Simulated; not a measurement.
# Pt2Co2F12, PBE +U: a self-consistent calculation at fixed positions

Program: an electronic-structure code (development build), plane waves with its own PAW datasets. The cell matches entry 1536613 of the Crystallography Open Database, at 1.041 times its volume per atom.

## Input

Lengths are in Å, energies in eV and positions fractional. Keys for the starting density, mixing and convergence are left out.

```yaml
crystal:
  lattice:
    - [5.0677068, 2.92585066, 9.33133069]
    - [-2.5338534, 1.46292533, 4.66566535]
    - [0.0, -2.92584052, 4.66566535]
  atoms:
    - { symbol: Pt, position: [0.0, 0.0, 0.0] }
    - { symbol: Pt, position: [0.5, 0.0, 0.0] }
    - { symbol: Co, position: [0.25, 0.5, 0.5] }
    - { symbol: Co, position: [0.75, 0.5, 0.5] }
    - { symbol: F, position: [0.118, 0.64, 0.875] }
    - { symbol: F, position: [0.618, 0.64, 0.875] }
    - { symbol: F, position: [0.4375, 0.236, 0.64] }
    - { symbol: F, position: [0.9375, 0.236, 0.64] }
    - { symbol: F, position: [0.32, 0.875, 0.236] }
    - { symbol: F, position: [0.82, 0.875, 0.236] }
    - { symbol: F, position: [0.382, 0.36, 0.125] }
    - { symbol: F, position: [0.882, 0.36, 0.125] }
    - { symbol: F, position: [0.0625, 0.764, 0.36] }
    - { symbol: F, position: [0.5625, 0.764, 0.36] }
    - { symbol: F, position: [0.18, 0.125, 0.764] }
    - { symbol: F, position: [0.68, 0.125, 0.764] }
kpoints:
  mp_grid: { grid: [2, 4, 4], shift: [0.5, 0.0, 0.0] }
magnetization:
  spin_polarized: true
scf:
  occupations: { method: fermi_dirac }
hamiltonian:
  pseudopotentials: { kind: paw }
  xc: pbe
  hubbard:
    projectors: all-electron-ortho-atomic
    sites: [{ species: Co, l: d, u_eff: 4.34 }]
basis:
  ecutwfc: 420
```

## Result

- Free energy: -44987.7858 eV per cell, -2811.7366 eV per atom (its zero depends on the PAW datasets)
- Energy extrapolated to zero smearing: -44987.7858 eV per cell
- Valence electrons: 154
- k-points at the start of the run: 16
- Spin: collinear
- Total spin moment of the cell: about 6.0 μB

Electrons near each atom are the smooth valence density's integral over a sphere (radii in Å: Pt 1.40, Co 1.39, F 0.96). The spheres may overlap, only waves up to 11 Å⁻¹ are summed, and the values aren't ionic charges. The spin moments are the program's own, from other spheres that don't overlap.

| Atom | Electrons | Spin moment, μB |
|---|---|---|
| Pt 1 | 17.81 | 0.03 |
| Pt 2 | 17.81 | 0.03 |
| Co 3 | 16.45 | 2.60 |
| Co 4 | 16.45 | 2.60 |
| F 5 | 6.75 | 0.02 |
| F 6 | 6.75 | 0.02 |
| F 7 | 6.75 | 0.02 |
| F 8 | 6.75 | 0.02 |
| F 9 | 6.75 | 0.02 |
| F 10 | 6.75 | 0.02 |
| F 11 | 6.75 | 0.02 |
| F 12 | 6.75 | 0.02 |
| F 13 | 6.75 | 0.02 |
| F 14 | 6.75 | 0.02 |
| F 15 | 6.75 | 0.02 |
| F 16 | 6.75 | 0.02 |

Long-wave Fourier components of the smooth valence density, as its integral over the cell times exp(-iG·r), in electrons:

| h k l | d, Å | Re | Im |
|---|---|---|---|
| 2 1 1 | 4.666 | -0.49 | 0.00 |
| 0 0 1 | 4.188 | 2.39 | 0.00 |
| 0 1 0 | 4.188 | 2.39 | 0.00 |
| 2 0 0 | 4.188 | 2.39 | 0.00 |
| 2 1 0 | 3.718 | 63.1 | 0.00 |
| 0 1 1 | 3.718 | 63.1 | 0.00 |
| 2 0 1 | 3.718 | 63.1 | 0.00 |
| 2 2 1 | 2.736 | 33.1 | 0.00 |
| 4 1 1 | 2.736 | 33.1 | 0.00 |
| 2 1 2 | 2.736 | 33.1 | 0.00 |
| 2 0 -1 | 2.534 | 13.6 | 0.00 |
| 0 1 -1 | 2.534 | 13.6 | 0.00 |
| 2 -1 0 | 2.534 | 13.6 | 0.00 |
| 4 2 1 | 2.360 | -8.09 | 0.00 |

This state isn't known to be the ground state.
